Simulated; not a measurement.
# SbBa2Ag6Lu, r2SCAN: a self-consistent calculation at fixed positions

Program: an electronic-structure code (development build), plane waves with its own PAW datasets. The cell is a known structure type with other elements put in, at an estimated volume. It was generated, and needn't be a real material.

## Input

Lengths are in Å, energies in eV and positions fractional. Keys for the starting density, mixing and convergence are left out.

```yaml
crystal:
  lattice:
    - [0.0, 4.814571, 4.814571]
    - [4.814571, 0.0, 4.814571]
    - [4.814571, 4.814571, 0.0]
  atoms:
    - { symbol: Sb, position: [0.0, 0.0, 0.0] }
    - { symbol: Ba, position: [0.25, 0.25, 0.25] }
    - { symbol: Ba, position: [0.75, 0.75, 0.75] }
    - { symbol: Ag, position: [0.765, 0.235, 0.235] }
    - { symbol: Ag, position: [0.235, 0.765, 0.235] }
    - { symbol: Ag, position: [0.235, 0.765, 0.765] }
    - { symbol: Ag, position: [0.765, 0.235, 0.765] }
    - { symbol: Ag, position: [0.235, 0.235, 0.765] }
    - { symbol: Ag, position: [0.765, 0.765, 0.235] }
    - { symbol: Lu, position: [0.5, 0.5, 0.5] }
kpoints:
  mp_grid: { grid: [3, 3, 3], shift: [0.0, 0.0, 0.0] }
magnetization:
  spin_polarized: false
scf:
  occupations: { method: fermi_dirac, width: 0.0132 }
  lower_state_search: "off"
hamiltonian:
  pseudopotentials: { kind: paw }
  xc: r2scan
basis:
  ecutwfc: 500
```

## Result

- Free energy: -78785.3566 eV per cell, -7878.5357 eV per atom (its zero depends on the PAW datasets)
- Energy extrapolated to zero smearing: -78785.3497 eV per cell
- Valence electrons: 174
- k-points at the start of the run: 4
- Spin: not polarised

Electrons near each atom are the smooth valence density's integral over a sphere (radii in Å: Sb 1.40, Ba 1.40, Ag 1.40, Lu 1.40). The spheres may overlap, only waves up to 11 Å⁻¹ are summed, and the values aren't ionic charges.

| Atom | Electrons |
|---|---|
| Sb 1 | 14.61 |
| Ba 2 | 7.41 |
| Ba 3 | 7.41 |
| Ag 4 | 18.49 |
| Ag 5 | 18.49 |
| Ag 6 | 18.49 |
| Ag 7 | 18.49 |
| Ag 8 | 18.49 |
| Ag 9 | 18.49 |
| Lu 10 | 23.38 |

Long-wave Fourier components of the smooth valence density, as its integral over the cell times exp(-iG·r), in electrons:

| h k l | d, Å | Re | Im |
|---|---|---|---|
| 0 0 1 | 5.559 | -0.10 | 0.00 |
| 0 1 0 | 5.559 | -0.10 | 0.00 |
| 1 0 0 | 5.559 | -0.10 | 0.00 |
| 1 1 1 | 5.559 | -0.10 | 0.00 |
| 0 1 1 | 4.815 | 53.0 | 0.00 |
| 1 0 1 | 4.815 | 53.0 | 0.00 |
| 1 1 0 | 4.815 | 53.0 | 0.00 |
| 0 1 -1 | 3.404 | 10.0 | 0.00 |
| 1 0 -1 | 3.404 | 10.0 | 0.00 |
| 1 1 2 | 3.404 | 10.0 | 0.00 |
| 1 2 1 | 3.404 | 10.0 | 0.00 |
| 1 -1 0 | 3.404 | 10.0 | 0.00 |
| 2 1 1 | 3.404 | 10.0 | 0.00 |
| 0 1 2 | 2.903 | -10.4 | 0.00 |

This state isn't known to be the ground state.
